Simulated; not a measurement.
# LuInAg2, r2SCAN: a self-consistent calculation at fixed positions

Program: an electronic-structure code (development build), plane waves with its own PAW datasets. The cell is a known structure type with other elements put in, at an estimated volume. It was generated, and needn't be a real material.

## Input

Lengths are in Å, energies in eV and positions fractional. Keys for the starting density, mixing and convergence are left out.

```yaml
crystal:
  lattice:
    - [0.0, 3.388008, 3.388008]
    - [3.388008, 0.0, 3.388008]
    - [3.388008, 3.388008, 0.0]
  atoms:
    - { symbol: Lu, position: [0.0, 0.0, 0.0] }
    - { symbol: In, position: [0.5, 0.5, 0.5] }
    - { symbol: Ag, position: [0.25, 0.25, 0.25] }
    - { symbol: Ag, position: [0.75, 0.75, 0.75] }
kpoints:
  mp_grid: { grid: [5, 5, 5], shift: [0.0, 0.0, 0.0] }
magnetization:
  spin_polarized: false
scf:
  occupations: { method: fermi_dirac }
  lower_state_search: "off"
hamiltonian:
  pseudopotentials: { kind: paw }
  xc: r2scan
basis:
  ecutwfc: 500
```

## Result

- Free energy: -35564.8009 eV per cell, -8891.2002 eV per atom (its zero depends on the PAW datasets)
- Energy extrapolated to zero smearing: -35564.7793 eV per cell
- Valence electrons: 76
- k-points at the start of the run: 10
- Spin: not polarised

Electrons near each atom are the smooth valence density's integral over a sphere (radii in Å: Lu 1.40, In 1.40, Ag 1.40). The spheres may overlap, only waves up to 11 Å⁻¹ are summed, and the values aren't ionic charges.

| Atom | Electrons |
|---|---|
| Lu 1 | 22.91 |
| In 2 | 11.56 |
| Ag 3 | 18.21 |
| Ag 4 | 18.21 |

Long-wave Fourier components of the smooth valence density, as its integral over the cell times exp(-iG·r), in electrons:

| h k l | d, Å | Re | Im |
|---|---|---|---|
| 0 1 0 | 3.912 | 10.3 | 0.00 |
| 1 0 0 | 3.912 | 10.3 | 0.00 |
| 0 0 1 | 3.912 | 10.3 | 0.00 |
| 1 1 1 | 3.912 | 10.3 | 0.00 |
| 1 1 0 | 3.388 | -0.73 | 0.00 |
| 0 1 1 | 3.388 | -0.73 | 0.00 |
| 1 0 1 | 3.388 | -0.73 | 0.00 |
| 1 -1 0 | 2.396 | 41.4 | 0.00 |
| 0 1 -1 | 2.396 | 41.4 | 0.00 |
| 1 0 -1 | 2.396 | 41.4 | 0.00 |
| 1 2 1 | 2.396 | 41.4 | 0.00 |
| 2 1 1 | 2.396 | 41.4 | 0.00 |
| 1 1 2 | 2.396 | 41.4 | 0.00 |
| 0 2 1 | 2.043 | 7.98 | 0.00 |

This state isn't known to be the ground state.
